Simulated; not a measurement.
# Cu4CdTb, r2SCAN: a self-consistent calculation at fixed positions

Program: an electronic-structure code (development build), plane waves with its own PAW datasets. The cell is a crystal's, with a point defect. It was generated, and needn't be a real material.

## Input

Lengths are in Å, energies in eV and positions fractional. Keys for the starting density, mixing and convergence are left out.

```yaml
crystal:
  lattice:
    - [0.003718, 3.65078, 3.629862]
    - [3.620639, 0.038717, 3.594863]
    - [3.655588, 3.650729, 0.003769]
  atoms:
    - { symbol: Cu, position: [0.370515, 0.40457, 0.343015] }
    - { symbol: Cu, position: [0.885584, 0.346066, 0.383341] }
    - { symbol: Cu, position: [0.374524, 0.398975, 0.861392] }
    - { symbol: Cu, position: [0.353315, 0.887837, 0.391951] }
    - { symbol: Cd, position: [0.983218, 0.987652, 0.991114] }
    - { symbol: Tb, position: [0.765562, 0.761554, 0.763618] }
kpoints:
  mp_grid: { grid: [4, 4, 4], shift: [0.5, 0.5, 0.0] }
magnetization:
  spin_polarized: false
scf:
  occupations: { method: fermi_dirac, width: 0.0131 }
  lower_state_search: standard
hamiltonian:
  pseudopotentials: { kind: paw }
  xc: r2scan
basis:
  ecutwfc: 500
```

## Result

- Free energy: -44745.3630 eV per cell, -7457.5605 eV per atom (its zero depends on the PAW datasets)
- Energy extrapolated to zero smearing: -44745.3619 eV per cell
- Valence electrons: 115
- k-points at the start of the run: 32
- Spin: not polarised

Electrons near each atom are the smooth valence density's integral over a sphere (radii in Å: Cu 1.40, Cd 1.40, Tb 1.40). The spheres may overlap, only waves up to 11 Å⁻¹ are summed, and the values aren't ionic charges.

| Atom | Electrons |
|---|---|
| Cu 1 | 18.64 |
| Cu 2 | 18.69 |
| Cu 3 | 18.68 |
| Cu 4 | 18.69 |
| Cd 5 | 18.86 |
| Tb 6 | 16.87 |

Long-wave Fourier components of the smooth valence density, as the integral over the cell of the density times exp(-iG·r), in electrons:

| h k l | d, Å | Re | Im |
|---|---|---|---|
| 1 1 1 | 4.205 | -10.2 | 14.3 |
| 1 0 0 | 4.199 | -3.06 | -10.0 |
| 0 0 1 | 4.199 | -6.24 | -7.37 |
| 0 1 0 | 4.145 | -6.56 | -6.47 |
| 0 1 1 | 3.636 | -4.32 | 4.27 |
| 1 0 1 | 3.631 | -2.61 | 4.60 |
| 1 1 0 | 3.610 | 9.38 | 4.74 |
| 1 1 2 | 2.583 | 21.3 | -5.48 |
| 2 1 1 | 2.574 | 20.8 | -0.02 |
| 1 0 -1 | 2.573 | 21.6 | 2.70 |
| 1 -1 0 | 2.556 | 22.2 | 5.40 |
| 1 2 1 | 2.551 | 20.4 | 4.54 |
| 0 1 -1 | 2.546 | 20.9 | 1.23 |
| 0 1 2 | 2.200 | 30.6 | -18.7 |

This state isn't known to be the ground state. Spin polarisation was switched off, and a magnetic state may lie much lower.
